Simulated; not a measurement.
# SnHfPd, PBE: a self-consistent calculation at fixed positions

Program: an electronic-structure code (development build), plane waves with its own PAW datasets. The cell matches entry 1527754 of the Crystallography Open Database, at 1.030 times its volume per atom.

## Input

Lengths are in Å, energies in eV and positions fractional. Keys for the starting density, mixing and convergence are left out.

```yaml
crystal:
  lattice:
    - [0.0, 3.180515, 3.180515]
    - [3.180515, 0.0, 3.180515]
    - [3.180515, 3.180515, 0.0]
  atoms:
    - { symbol: Sn, position: [0.5, 0.5, 0.5] }
    - { symbol: Hf, position: [0.0, 0.0, 0.0] }
    - { symbol: Pd, position: [0.25, 0.25, 0.25] }
kpoints:
  mp_grid: { grid: [5, 5, 5], shift: [0.0, 0.0, 0.0] }
magnetization:
  spin_polarized: false
scf:
  occupations: { method: fermi_dirac }
  lower_state_search: "off"
hamiltonian:
  pseudopotentials: { kind: paw }
  xc: pbe
basis:
  ecutwfc: 420
```

## Result

- Free energy: -28720.5161 eV per cell, -9573.5054 eV per atom (its zero depends on the PAW datasets)
- Energy extrapolated to zero smearing: -28720.5128 eV per cell
- Valence electrons: 58
- k-points at the start of the run: 10
- Spin: not polarised

Electrons near each atom are the smooth valence density's integral over a sphere (radii in Å: Sn 1.40, Hf 1.40, Pd 1.40). The spheres may overlap, only waves up to 11 Å⁻¹ are summed, and the values aren't ionic charges.

| Atom | Electrons |
|---|---|
| Sn 1 | 12.42 |
| Hf 2 | 23.88 |
| Pd 3 | 17.59 |

Long-wave Fourier components of the smooth valence density, as its integral over the cell times exp(-iG·r), in electrons:

| h k l | d, Å | Re | Im |
|---|---|---|---|
| 0 1 0 | 3.672 | 9.91 | -13.4 |
| 1 0 0 | 3.672 | 9.91 | -13.4 |
| 0 0 1 | 3.672 | 9.91 | -13.4 |
| 1 1 1 | 3.672 | 9.91 | 13.4 |
| 0 1 1 | 3.180 | 14.4 | 0.00 |
| 1 0 1 | 3.180 | 14.4 | 0.00 |
| 1 1 0 | 3.180 | 14.4 | 0.00 |
| 1 -1 0 | 2.249 | 28.4 | 0.00 |
| 0 1 -1 | 2.249 | 28.4 | 0.00 |
| 1 0 -1 | 2.249 | 28.4 | 0.00 |
| 1 2 1 | 2.249 | 28.4 | 0.00 |
| 2 1 1 | 2.249 | 28.4 | 0.00 |
| 1 1 2 | 2.249 | 28.4 | 0.00 |
| 0 2 1 | 1.918 | 6.65 | 6.77 |

This state isn't known to be the ground state.
